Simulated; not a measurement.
# Ce8Pb4, r2SCAN: a self-consistent calculation at fixed positions

Program: an electronic-structure code (development build), plane waves with its own PAW datasets. The cell is a known structure type with other elements put in, at an estimated volume. It was generated, and needn't be a real material.

## Input

Lengths are in Å, energies in eV and positions fractional. Keys for the starting density, mixing and convergence are left out.

```yaml
crystal:
  lattice:
    - [7.81860108, 0.0, 0.0]
    - [0.0, 5.36473294, 0.0]
    - [0.0, 0.0, 9.96449425]
  atoms:
    - { symbol: Ce, position: [0.845, 0.25, 0.074] }
    - { symbol: Ce, position: [0.655, 0.75, 0.574] }
    - { symbol: Ce, position: [0.345, 0.25, 0.426] }
    - { symbol: Ce, position: [0.155, 0.75, 0.926] }
    - { symbol: Ce, position: [0.978, 0.25, 0.676] }
    - { symbol: Ce, position: [0.522, 0.75, 0.176] }
    - { symbol: Ce, position: [0.478, 0.25, 0.824] }
    - { symbol: Ce, position: [0.022, 0.75, 0.324] }
    - { symbol: Pb, position: [0.245, 0.25, 0.107] }
    - { symbol: Pb, position: [0.255, 0.75, 0.607] }
    - { symbol: Pb, position: [0.745, 0.25, 0.393] }
    - { symbol: Pb, position: [0.755, 0.75, 0.893] }
kpoints:
  mp_grid: { grid: [3, 4, 2], shift: [0.0, 0.5, 0.0] }
magnetization:
  spin_polarized: false
scf:
  occupations: { method: cold, width: 0.1026 }
  lower_state_search: standard
hamiltonian:
  pseudopotentials: { kind: paw }
  xc: r2scan
basis:
  ecutwfc: 500
```

## Result

- Free energy: -100402.0417 eV per cell, -8366.8368 eV per atom (its zero depends on the PAW datasets)
- Energy extrapolated to zero smearing: -100402.0141 eV per cell
- Valence electrons: 152
- k-points at the start of the run: 8
- Spin: not polarised

Electrons near each atom are the smooth valence density's integral over a sphere (radii in Å: Ce 1.40, Pb 1.40). The spheres may overlap, only waves up to 11 Å⁻¹ are summed, and the values aren't ionic charges.

| Atom | Electrons |
|---|---|
| Ce 1 | 9.30 |
| Ce 2 | 9.30 |
| Ce 3 | 9.30 |
| Ce 4 | 9.30 |
| Ce 5 | 9.22 |
| Ce 6 | 9.22 |
| Ce 7 | 9.22 |
| Ce 8 | 9.22 |
| Pb 9 | 12.21 |
| Pb 10 | 12.21 |
| Pb 11 | 12.21 |
| Pb 12 | 12.21 |

Long-wave Fourier components of the smooth valence density, as its integral over the cell times exp(-iG·r), in electrons:

| h k l | d, Å | Re | Im |
|---|---|---|---|
| 1 0 1 | 6.151 | 3.34 | 0.00 |
| 1 0 -1 | 6.151 | 3.34 | 0.00 |
| 0 0 2 | 4.982 | 10.1 | 0.00 |
| 0 1 1 | 4.724 | -12.8 | 0.00 |
| 0 1 -1 | 4.724 | 12.8 | 0.00 |
| 1 0 2 | 4.202 | -17.2 | 0.00 |
| 1 0 -2 | 4.202 | 17.2 | 0.00 |
| 1 1 1 | 4.043 | -12.4 | 0.00 |
| 1 1 -1 | 4.043 | -12.4 | 0.00 |
| 1 -1 1 | 4.043 | 12.4 | 0.00 |
| 1 -1 -1 | 4.043 | 12.4 | 0.00 |
| 2 0 0 | 3.909 | -22.6 | 0.00 |
| 2 0 1 | 3.639 | 2.89 | 0.00 |
| 2 0 -1 | 3.639 | -2.89 | 0.00 |

This state isn't known to be the ground state.
